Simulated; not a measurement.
# HfGeSe4Li2, BLYP: a self-consistent calculation at fixed positions

Program: an electronic-structure code (development build), plane waves with its own PAW datasets. The cell is a known structure type with other elements put in, at an estimated volume, with no exact symmetry. It was generated, and needn't be a real material.

## Input

Lengths are in Å, energies in eV and positions fractional. Keys for the starting density, mixing and convergence are left out.

```yaml
crystal:
  lattice:
    - [-3.30949932, 3.29846689, 3.89475138]
    - [3.26407195, -3.28463266, 3.84435485]
    - [3.32948121, 3.30461356, -3.88298624]
  atoms:
    - { symbol: Hf, position: [0.985523, 0.956491, 0.97873] }
    - { symbol: Ge, position: [0.495258, 0.431921, 0.989426] }
    - { symbol: Se, position: [0.413846, 0.487412, 0.610508] }
    - { symbol: Se, position: [0.506028, 0.087766, 0.026759] }
    - { symbol: Se, position: [0.886659, 0.899779, 0.406379] }
    - { symbol: Se, position: [0.150348, 0.560879, 0.007032] }
    - { symbol: Li, position: [0.735059, 0.24957, 0.500743] }
    - { symbol: Li, position: [0.27095, 0.739046, 0.476647] }
kpoints:
  mp_grid: { grid: [4, 4, 4], shift: [0.0, 0.5, 0.5] }
magnetization:
  spin_polarized: false
scf:
  occupations: { method: cold, width: 0.1079 }
  lower_state_search: "off"
hamiltonian:
  pseudopotentials: { kind: paw }
  xc: blyp
basis:
  ecutwfc: 420
```

## Result

- Free energy: -42383.7477 eV per cell, -5297.9685 eV per atom (its zero depends on the PAW datasets)
- Energy extrapolated to zero smearing: -42383.7460 eV per cell
- Valence electrons: 110
- k-points at the start of the run: 32
- Spin: not polarised

Electrons near each atom are the smooth valence density's integral over a sphere (radii in Å: Hf 1.40, Ge 1.40, Se 1.40, Li 1.40). The spheres may overlap, only waves up to 11 Å⁻¹ are summed, and the values aren't ionic charges.

| Atom | Electrons |
|---|---|
| Hf 1 | 23.64 |
| Ge 2 | 13.29 |
| Se 3 | 15.19 |
| Se 4 | 15.30 |
| Se 5 | 15.08 |
| Se 6 | 15.20 |
| Li 7 | 3.01 |
| Li 8 | 3.22 |

Long-wave Fourier components of the smooth valence density, as its integral over the cell times exp(-iG·r), in electrons:

| h k l | d, Å | Re | Im |
|---|---|---|---|
| 1 0 -1 | 5.048 | -3.36 | -1.89 |
| 1 0 0 | 5.032 | 2.37 | -7.13 |
| 0 1 -1 | 5.014 | 6.18 | 7.35 |
| 0 1 0 | 4.990 | 6.36 | 5.99 |
| 0 0 1 | 4.680 | 33.4 | 1.53 |
| 1 -1 0 | 4.651 | 29.5 | -0.48 |
| 1 1 -1 | 3.869 | -2.29 | 5.31 |
| 1 -1 1 | 3.301 | -9.11 | -6.03 |
| 1 -1 -1 | 3.297 | -3.63 | -17.3 |
| 2 0 -1 | 2.991 | 33.3 | -28.0 |
| 1 1 -2 | 2.990 | 21.9 | 29.1 |
| 1 1 0 | 2.974 | 28.1 | 44.0 |
| 0 2 -1 | 2.959 | 25.1 | -17.2 |
| 1 0 -2 | 2.770 | 15.9 | -27.0 |

This state isn't known to be the ground state.
